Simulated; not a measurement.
# PrMn2Si2, a composed functional: a self-consistent calculation at fixed positions

Program: an electronic-structure code (development build), plane waves with its own PAW datasets. The cell is strained, with displaced atoms. It was generated, and needn't be a real material.

## Input

Lengths are in Å, energies in eV and positions fractional. Keys for the starting density, mixing and convergence are left out.

```yaml
crystal:
  lattice:
    - [-0.00284, 4.000423, -0.000782]
    - [3.986363, -0.00284, 0.00171]
    - [1.989518, 1.999817, -5.238283]
  atoms:
    - { symbol: Pr, position: [0.001816, 0.966701, 0.973062] }
    - { symbol: Mn, position: [0.747322, 0.24226, 0.473354] }
    - { symbol: Mn, position: [0.229428, 0.79348, 0.475828] }
    - { symbol: Si, position: [0.372528, 0.378835, 0.255985] }
    - { symbol: Si, position: [0.580398, 0.577915, 0.743309] }
kpoints:
  mp_grid: { grid: [3, 3, 2], shift: [0, 0, 0] }
magnetization:
  spin_polarized: false
scf:
  occupations: { method: fermi_dirac, width: 0.0862 }
hamiltonian:
  pseudopotentials: { kind: paw }
  xc: { exchange: pbe, correlation: pbe, exx: { coeff: 0.083 } }
basis:
  ecutwfc: 420
```

## Result

The hybrid ran on the mesh above. Its free energy and density were then corrected to a 5×5×4 mesh, by adding the change that a PBE run showed between the two meshes.

- Free energy: -16003.5389 eV per cell, -3200.7078 eV per atom (its zero depends on the PAW datasets)
- Valence electrons: 51
- k-points at the start of the run: 10
- Spin: not polarised

Electrons near each atom are the smooth valence density's integral over a sphere (radii in Å: Pr 1.40, Mn 1.40, Si 1.40). The spheres may overlap, only waves up to 11 Å⁻¹ are summed, and the values aren't ionic charges.

| Atom | Electrons |
|---|---|
| Pr 1 | 10.40 |
| Mn 2 | 14.84 |
| Mn 3 | 14.82 |
| Si 4 | 3.86 |
| Si 5 | 3.59 |

Long-wave Fourier components of the smooth valence density, as its integral over the cell times exp(-iG·r), in electrons:

| h k l | d, Å | Re | Im |
|---|---|---|---|
| 0 0 1 | 5.239 | -16.9 | -2.60 |
| 1 0 1 | 3.738 | 4.09 | 0.58 |
| 1 0 0 | 3.737 | 5.80 | -0.43 |
| 0 1 0 | 3.727 | 7.99 | 0.69 |
| 0 1 1 | 3.725 | 0.87 | 2.27 |
| 1 -1 0 | 2.826 | -12.5 | -4.74 |
| 1 1 1 | 2.822 | -13.4 | -0.07 |
| 1 0 2 | 2.631 | 6.10 | 1.89 |
| 1 0 -1 | 2.630 | 4.04 | -0.56 |
| 0 1 -1 | 2.628 | 2.51 | 1.13 |
| 0 1 2 | 2.626 | 8.27 | 3.20 |
| 0 0 2 | 2.619 | 20.7 | 7.45 |
| 1 -1 1 | 2.488 | 20.7 | 5.82 |
| 1 -1 -1 | 2.486 | 21.3 | -1.03 |

A later search on this cell and these settings reached a state 35 meV per atom lower, so the state above isn't the ground state.
